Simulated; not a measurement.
# Lu2I2O2, r2SCAN: a self-consistent calculation at fixed positions

Program: an electronic-structure code (development build), plane waves with its own PAW datasets. The cell is strained, with displaced atoms. It was generated, and needn't be a real material.

## Input

Lengths are in Å, energies in eV and positions fractional. Keys for the starting density, mixing and convergence are left out.

```yaml
crystal:
  lattice:
    - [3.680858, -0.029812, -0.103044]
    - [-0.029812, 3.758034, 0.097525]
    - [-0.2454, 0.232255, 9.068045]
  atoms:
    - { symbol: Lu, position: [0.719252, 0.732359, 0.383451] }
    - { symbol: Lu, position: [0.255001, 0.254768, 0.60954] }
    - { symbol: I, position: [0.249106, 0.269031, 0.172748] }
    - { symbol: I, position: [0.759695, 0.680411, 0.818826] }
    - { symbol: O, position: [0.785126, 0.2373, 0.488224] }
    - { symbol: O, position: [0.222023, 0.743242, 0.481526] }
kpoints:
  mp_grid: { grid: [5, 5, 2], shift: [0.0, 0.5, 0.0] }
magnetization:
  spin_polarized: false
scf:
  occupations: { method: gaussian, width: 0.0609 }
  lower_state_search: "off"
hamiltonian:
  pseudopotentials: { kind: paw }
  xc: r2scan
basis:
  ecutwfc: 500
```

## Result

- Free energy: -45691.7716 eV per cell, -7615.2953 eV per atom (its zero depends on the PAW datasets)
- Energy extrapolated to zero smearing: -45691.7716 eV per cell
- Valence electrons: 96
- k-points at the start of the run: 26
- Spin: not polarised

Electrons near each atom are the smooth valence density's integral over a sphere (radii in Å: Lu 1.40, I 1.40, O 0.95). The spheres may overlap, only waves up to 11 Å⁻¹ are summed, and the values aren't ionic charges.

| Atom | Electrons |
|---|---|
| Lu 1 | 23.42 |
| Lu 2 | 23.20 |
| I 3 | 15.21 |
| I 4 | 15.19 |
| O 5 | 5.92 |
| O 6 | 5.92 |

Long-wave Fourier components of the smooth valence density, as its integral over the cell times exp(-iG·r), in electrons:

| h k l | d, Å | Re | Im |
|---|---|---|---|
| 0 0 1 | 9.049 | -33.4 | -1.58 |
| 0 0 2 | 4.524 | 0.70 | 1.45 |
| 0 1 0 | 3.754 | -9.05 | -1.14 |
| 1 0 0 | 3.676 | -1.52 | -0.41 |
| 0 1 1 | 3.532 | 3.99 | -2.59 |
| 1 0 -1 | 3.473 | -1.80 | -2.19 |
| 0 1 -1 | 3.407 | -5.78 | 1.78 |
| 1 0 1 | 3.343 | 4.86 | 2.59 |
| 0 0 3 | 3.016 | -10.3 | -3.00 |
| 0 1 2 | 2.964 | -45.8 | -5.43 |
| 1 0 -2 | 2.932 | 49.5 | -0.33 |
| 0 1 -2 | 2.819 | 50.7 | 1.69 |
| 1 0 2 | 2.780 | -45.9 | -4.14 |
| 1 -1 0 | 2.645 | 40.4 | -1.19 |

This state isn't known to be the ground state.
